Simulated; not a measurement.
# CRh2B2Ce, r2SCAN: a self-consistent calculation at fixed positions

Program: an electronic-structure code (development build), plane waves with its own PAW datasets. The cell is disordered. It was generated, and needn't be a real material.

## Input

Lengths are in Å, energies in eV and positions fractional. Keys for the starting density, mixing and convergence are left out.

```yaml
crystal:
  lattice:
    - [4.520051, -0.321938, -0.484847]
    - [-1.176286, 4.621427, 0.864863]
    - [-0.18969, -0.117462, 4.128861]
  atoms:
    - { symbol: C, position: [0.970472, 0.154173, 0.299689] }
    - { symbol: Rh, position: [0.292108, 0.285213, 0.853147] }
    - { symbol: Rh, position: [0.088456, 0.614493, 0.110435] }
    - { symbol: B, position: [0.091902, 0.850795, 0.519108] }
    - { symbol: B, position: [0.909037, 0.448712, 0.588209] }
    - { symbol: Ce, position: [0.647389, 0.907473, 0.779431] }
kpoints:
  mp_grid: { grid: [4, 4, 5], shift: [0.5, 0.0, 0.5] }
magnetization:
  spin_polarized: false
scf:
  occupations: { method: methfessel_paxton, width: 0.0231 }
  lower_state_search: standard
hamiltonian:
  pseudopotentials: { kind: paw }
  xc: r2scan
total_charge: -2
basis:
  ecutwfc: 500
```

## Result

- Free energy: -19953.4375 eV per cell, -3325.5729 eV per atom (its zero depends on the PAW datasets)
- Energy extrapolated to zero smearing: -19953.4375 eV per cell
- Valence electrons: 58
- k-points at the start of the run: 40
- Spin: not polarised

Electrons near each atom are the smooth valence density's integral over a sphere (radii in Å: C 1.06, Rh 1.40, B 1.15, Ce 1.40). The spheres may overlap, only waves up to 11 Å⁻¹ are summed, and the values aren't ionic charges.

| Atom | Electrons |
|---|---|
| C 1 | 3.76 |
| Rh 2 | 16.63 |
| Rh 3 | 16.86 |
| B 4 | 3.15 |
| B 5 | 3.01 |
| Ce 6 | 9.85 |

Long-wave Fourier components of the smooth valence density, as its integral over the cell times exp(-iG·r), in electrons:

| h k l | d, Å | Re | Im |
|---|---|---|---|
| 0 1 0 | 4.546 | -5.92 | -1.73 |
| 1 0 0 | 4.284 | 9.97 | -13.7 |
| 0 0 1 | 4.058 | 14.7 | 7.37 |
| 1 -1 0 | 3.753 | -0.78 | 4.00 |
| 0 1 1 | 3.228 | 1.62 | 5.10 |
| 1 0 -1 | 3.111 | 0.94 | 2.36 |
| 1 -1 -1 | 3.062 | 2.09 | -13.4 |
| 0 1 -1 | 2.860 | -15.4 | -5.42 |
| 1 0 1 | 2.804 | 3.37 | -20.8 |
| 1 1 0 | 2.724 | -13.1 | 13.5 |
| 1 -1 1 | 2.525 | -2.77 | 11.6 |
| 1 -2 0 | 2.329 | 4.24 | 17.7 |
| 0 2 0 | 2.273 | -5.45 | -2.68 |
| 1 1 1 | 2.269 | -6.72 | 1.17 |

This state isn't known to be the ground state.
